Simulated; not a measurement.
# HgAg2I4, a composed functional: a self-consistent calculation at fixed positions

Program: an electronic-structure code (development build), plane waves with its own PAW datasets. The cell matches entry 1509816 of the Crystallography Open Database, at 1.023 times its volume per atom.

## Input

Lengths are in Å, energies in eV and positions fractional. Keys for the starting density, mixing and convergence are left out.

```yaml
crystal:
  lattice:
    - [0.0, 6.365721, 0.0]
    - [6.365721, 0.0, 0.0]
    - [3.182861, 3.182861, -6.365218]
  atoms:
    - { symbol: Hg, position: [0.0, 0.0, 0.0] }
    - { symbol: Ag, position: [0.5, 0.5, 0.0] }
    - { symbol: I, position: [0.37, 0.39, 0.74] }
    - { symbol: I, position: [0.61, 0.11, 0.26] }
    - { symbol: I, position: [0.89, 0.87, 0.74] }
    - { symbol: I, position: [0.13, 0.63, 0.26] }
    - { symbol: Ag, position: [0.75, 0.25, 0.5] }
kpoints:
  mp_grid: { grid: [3, 3, 3], shift: [0.0, 0.0, 0.0] }
magnetization:
  spin_polarized: false
scf:
  occupations: { method: fermi_dirac, width: 0.1428 }
  lower_state_search: "off"
hamiltonian:
  pseudopotentials: { kind: paw }
  xc: { exchange: b88, correlation: vwn5 }
basis:
  ecutwfc: 420
```

## Result

- Free energy: -59663.4980 eV per cell, -8523.3569 eV per atom (its zero depends on the PAW datasets)
- Energy extrapolated to zero smearing: -59663.4962 eV per cell
- Valence electrons: 126
- k-points at the start of the run: 6
- Spin: not polarised

Electrons near each atom are the smooth valence density's integral over a sphere (radii in Å: Hg 1.40, Ag 1.40, I 1.40). The spheres may overlap, only waves up to 11 Å⁻¹ are summed, and the values aren't ionic charges.

| Atom | Electrons |
|---|---|
| Hg 1 | 18.59 |
| Ag 2 | 18.04 |
| I 3 | 15.16 |
| I 4 | 15.16 |
| I 5 | 15.16 |
| I 6 | 15.16 |
| Ag 7 | 18.04 |

Long-wave Fourier components of the smooth valence density, as its integral over the cell times exp(-iG·r), in electrons:

| h k l | d, Å | Re | Im |
|---|---|---|---|
| 0 0 1 | 6.365 | 14.0 | 0.00 |
| 0 1 1 | 5.694 | 0.48 | 14.1 |
| 1 0 1 | 5.694 | 0.48 | -14.1 |
| 0 1 0 | 5.694 | 0.48 | -14.1 |
| 1 0 0 | 5.694 | 0.48 | 14.1 |
| 1 1 1 | 4.501 | 15.6 | 0.00 |
| 1 -1 0 | 4.501 | 15.6 | 0.00 |
| 1 1 2 | 3.675 | 43.1 | -47.0 |
| 1 -1 1 | 3.675 | 43.1 | 47.0 |
| 1 1 0 | 3.675 | 43.1 | 47.0 |
| 1 -1 -1 | 3.675 | 43.1 | -47.0 |
| 0 1 2 | 3.531 | -0.03 | -15.8 |
| 1 0 2 | 3.531 | -0.03 | 15.8 |
| 0 1 -1 | 3.531 | -0.03 | 15.8 |

This state isn't known to be the ground state.
